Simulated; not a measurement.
# B2Cl6, r2SCAN: a self-consistent calculation at fixed positions

Program: an electronic-structure code (development build), plane waves with its own PAW datasets. The cell matches entry 1511049 of the Crystallography Open Database, at 1.030 times its volume per atom.

## Input

Lengths are in Å, energies in eV and positions fractional. Keys for the starting density, mixing and convergence are left out.

```yaml
crystal:
  lattice:
    - [6.20147244, 0.0, 0.0]
    - [-3.10073622, 5.37063674, 0.0]
    - [0.0, 0.0, 6.66910791]
  atoms:
    - { symbol: B, position: [0.3333, 0.6667, 0.25] }
    - { symbol: B, position: [0.6666, 0.3333, 0.75] }
    - { symbol: Cl, position: [0.3333, 0.0, 0.25] }
    - { symbol: Cl, position: [0.3333, 0.3333, 0.75] }
    - { symbol: Cl, position: [0.0, 0.3333, 0.25] }
    - { symbol: Cl, position: [0.6667, 0.0, 0.75] }
    - { symbol: Cl, position: [0.6667, 0.6667, 0.25] }
    - { symbol: Cl, position: [0.0, 0.6667, 0.75] }
kpoints:
  mp_grid: { grid: [4, 4, 3], shift: [0.0, 0.0, 0.5] }
magnetization:
  spin_polarized: false
scf:
  occupations: { method: fermi_dirac }
  lower_state_search: "off"
hamiltonian:
  pseudopotentials: { kind: paw }
  xc: r2scan
basis:
  ecutwfc: 500
```

## Result

- Free energy: -6817.6674 eV per cell, -852.2084 eV per atom (its zero depends on the PAW datasets)
- Energy extrapolated to zero smearing: -6817.6674 eV per cell
- Valence electrons: 48
- k-points at the start of the run: 20
- Spin: not polarised

Electrons near each atom are the smooth valence density's integral over a sphere (radii in Å: B 1.15, Cl 1.28). The spheres may overlap, only waves up to 11 Å⁻¹ are summed, and the values aren't ionic charges.

| Atom | Electrons |
|---|---|
| B 1 | 2.20 |
| B 2 | 2.20 |
| Cl 3 | 6.10 |
| Cl 4 | 6.10 |
| Cl 5 | 6.10 |
| Cl 6 | 6.10 |
| Cl 7 | 6.10 |
| Cl 8 | 6.10 |

Long-wave Fourier components of the smooth valence density, as its integral over the cell times exp(-iG·r), in electrons:

| h k l | d, Å | Re | Im |
|---|---|---|---|
| 0 1 0 | 5.371 | -1.99 | 0.00 |
| 1 0 0 | 5.371 | -1.99 | 0.00 |
| 1 -1 0 | 5.371 | -1.99 | 0.00 |
| 0 1 1 | 4.183 | 2.89 | 0.00 |
| 0 1 -1 | 4.183 | -2.89 | 0.00 |
| 1 0 1 | 4.183 | -2.89 | 0.00 |
| 1 0 -1 | 4.183 | 2.89 | 0.00 |
| 1 -1 1 | 4.183 | 2.89 | 0.00 |
| 1 -1 -1 | 4.183 | -2.89 | 0.00 |
| 0 0 2 | 3.335 | -26.1 | 0.00 |
| 1 1 0 | 3.101 | -8.73 | 0.00 |
| 1 -2 0 | 3.101 | -8.73 | 0.00 |
| 2 -1 0 | 3.101 | -8.73 | 0.00 |
| 0 1 2 | 2.833 | 1.10 | 0.00 |

This state isn't known to be the ground state.
